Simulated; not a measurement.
# Mn7Hg, r2SCAN: a self-consistent calculation at fixed positions

Program: an electronic-structure code (development build), plane waves with its own PAW datasets. The cell is a crystal's, with a point defect. It was generated, and needn't be a real material.

## Input

Lengths are in Å, energies in eV and positions fractional. Keys for the starting density, mixing and convergence are left out.

```yaml
crystal:
  lattice:
    - [-3.046589, 3.035264, 3.231065]
    - [3.019909, -3.046127, 3.215247]
    - [3.107191, 3.106728, -3.241927]
  atoms:
    - { symbol: Mn, position: [0.990342, 0.998514, 0.010192] }
    - { symbol: Mn, position: [0.019131, 0.000616, 0.495779] }
    - { symbol: Hg, position: [0.999498, 0.494644, 0.991989] }
    - { symbol: Mn, position: [0.99647, 0.502424, 0.503035] }
    - { symbol: Mn, position: [0.499939, 0.994647, 0.98046] }
    - { symbol: Mn, position: [0.510057, 0.024365, 0.506839] }
    - { symbol: Mn, position: [0.494849, 0.512653, 0.006485] }
    - { symbol: Mn, position: [0.532448, 0.525571, 0.524197] }
kpoints:
  mp_grid: { grid: [4, 4, 4], shift: [0.0, 0.5, 0.5] }
magnetization:
  spin_polarized: false
scf:
  occupations: { method: fermi_dirac }
  lower_state_search: "off"
hamiltonian:
  pseudopotentials: { kind: paw }
  xc: r2scan
basis:
  ecutwfc: 500
```

## Result

- Free energy: -41144.1772 eV per cell, -5143.0221 eV per atom (its zero depends on the PAW datasets)
- Energy extrapolated to zero smearing: -41143.8358 eV per cell
- Valence electrons: 125
- k-points at the start of the run: 32
- Spin: not polarised

Electrons near each atom are the smooth valence density's integral over a sphere (radii in Å: Mn 1.40, Hg 1.40). The spheres may overlap, only waves up to 11 Å⁻¹ are summed, and the values aren't ionic charges.

| Atom | Electrons |
|---|---|
| Mn 1 | 14.36 |
| Mn 2 | 14.30 |
| Hg 3 | 18.88 |
| Mn 4 | 14.33 |
| Mn 5 | 14.30 |
| Mn 6 | 14.34 |
| Mn 7 | 14.33 |
| Mn 8 | 14.31 |

Long-wave Fourier components of the smooth valence density, as its integral over the cell times exp(-iG·r), in electrons:

| h k l | d, Å | Re | Im |
|---|---|---|---|
| 1 0 -1 | 4.459 | 3.53 | 1.85 |
| 0 1 -1 | 4.454 | -3.38 | 2.26 |
| 1 0 0 | 4.439 | 3.55 | 2.50 |
| 0 1 0 | 4.422 | -3.31 | 1.24 |
| 0 0 1 | 4.380 | 3.37 | 3.35 |
| 1 -1 0 | 4.295 | -3.42 | -0.64 |
| 1 1 -1 | 3.223 | -2.19 | 4.89 |
| 1 -1 1 | 3.071 | -1.93 | 3.14 |
| 1 -1 -1 | 3.063 | -2.14 | 7.89 |
| 1 1 -2 | 2.607 | -1.61 | 3.41 |
| 1 1 0 | 2.586 | -2.03 | -3.05 |
| 2 0 -1 | 2.582 | 1.92 | 6.14 |
| 0 2 -1 | 2.574 | 1.87 | 3.79 |
| 0 1 -2 | 2.549 | -1.70 | -2.68 |

This state isn't known to be the ground state.
